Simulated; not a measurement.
# Ru7Pd, PBE: a self-consistent calculation at fixed positions

Program: an electronic-structure code (development build), plane waves with its own PAW datasets. The cell is a crystal's, with a point defect. It was generated, and needn't be a real material.

## Input

Lengths are in Å, energies in eV and positions fractional. Keys for the starting density, mixing and convergence are left out.

```yaml
crystal:
  lattice:
    - [-1.909318, 3.975192, 1.720808]
    - [3.936566, -0.165962, 3.891471]
    - [1.778075, 4.00991, -1.921489]
  atoms:
    - { symbol: Ru, position: [0.009746, 0.975905, 0.976952] }
    - { symbol: Ru, position: [0.980917, 0.490696, 0.004487] }
    - { symbol: Pd, position: [0.489079, 0.495204, 0.507748] }
    - { symbol: Ru, position: [0.48202, 0.739251, 0.989017] }
    - { symbol: Ru, position: [0.472152, 0.007629, 0.496099] }
    - { symbol: Ru, position: [0.486714, 0.268931, 0.009373] }
    - { symbol: Ru, position: [0.999569, 0.247606, 0.49195] }
    - { symbol: Ru, position: [0.002119, 0.749191, 0.488743] }
kpoints:
  mp_grid: { grid: [4, 3, 4], shift: [0.0, 0.0, 0.0] }
magnetization:
  spin_polarized: false
scf:
  occupations: { method: fermi_dirac }
  lower_state_search: "off"
hamiltonian:
  pseudopotentials: { kind: paw }
  xc: pbe
basis:
  ecutwfc: 420
```

## Result

- Free energy: -48121.3757 eV per cell, -6015.1720 eV per atom (its zero depends on the PAW datasets)
- Energy extrapolated to zero smearing: -48121.2144 eV per cell
- Valence electrons: 130
- k-points at the start of the run: 26
- Spin: not polarised

Electrons near each atom are the smooth valence density's integral over a sphere (radii in Å: Ru 1.40, Pd 1.40). The spheres may overlap, only waves up to 11 Å⁻¹ are summed, and the values aren't ionic charges.

| Atom | Electrons |
|---|---|
| Ru 1 | 15.29 |
| Ru 2 | 15.31 |
| Pd 3 | 17.65 |
| Ru 4 | 15.31 |
| Ru 5 | 15.28 |
| Ru 6 | 15.30 |
| Ru 7 | 15.27 |
| Ru 8 | 15.30 |

Long-wave Fourier components of the smooth valence density, as its integral over the cell times exp(-iG·r), in electrons:

| h k l | d, Å | Re | Im |
|---|---|---|---|
| 0 1 0 | 5.528 | -4.58 | 0.20 |
| 0 0 1 | 4.372 | -2.17 | 0.46 |
| 1 0 0 | 4.319 | -1.81 | -4.98 |
| 1 0 1 | 3.987 | 1.96 | 0.96 |
| 1 -1 0 | 3.476 | 3.69 | -4.66 |
| 0 1 -1 | 3.466 | 1.08 | 0.97 |
| 0 1 1 | 3.393 | -1.69 | 2.89 |
| 1 1 0 | 3.335 | 4.70 | -0.86 |
| 1 -1 1 | 3.329 | -2.22 | 1.68 |
| 1 1 1 | 3.146 | 1.09 | 2.02 |
| 0 2 0 | 2.764 | 1.73 | 4.05 |
| 1 0 -1 | 2.591 | 1.59 | 1.51 |
| 1 0 2 | 2.378 | -1.73 | 0.90 |
| 1 -2 0 | 2.374 | -2.45 | -2.14 |

This state isn't known to be the ground state.
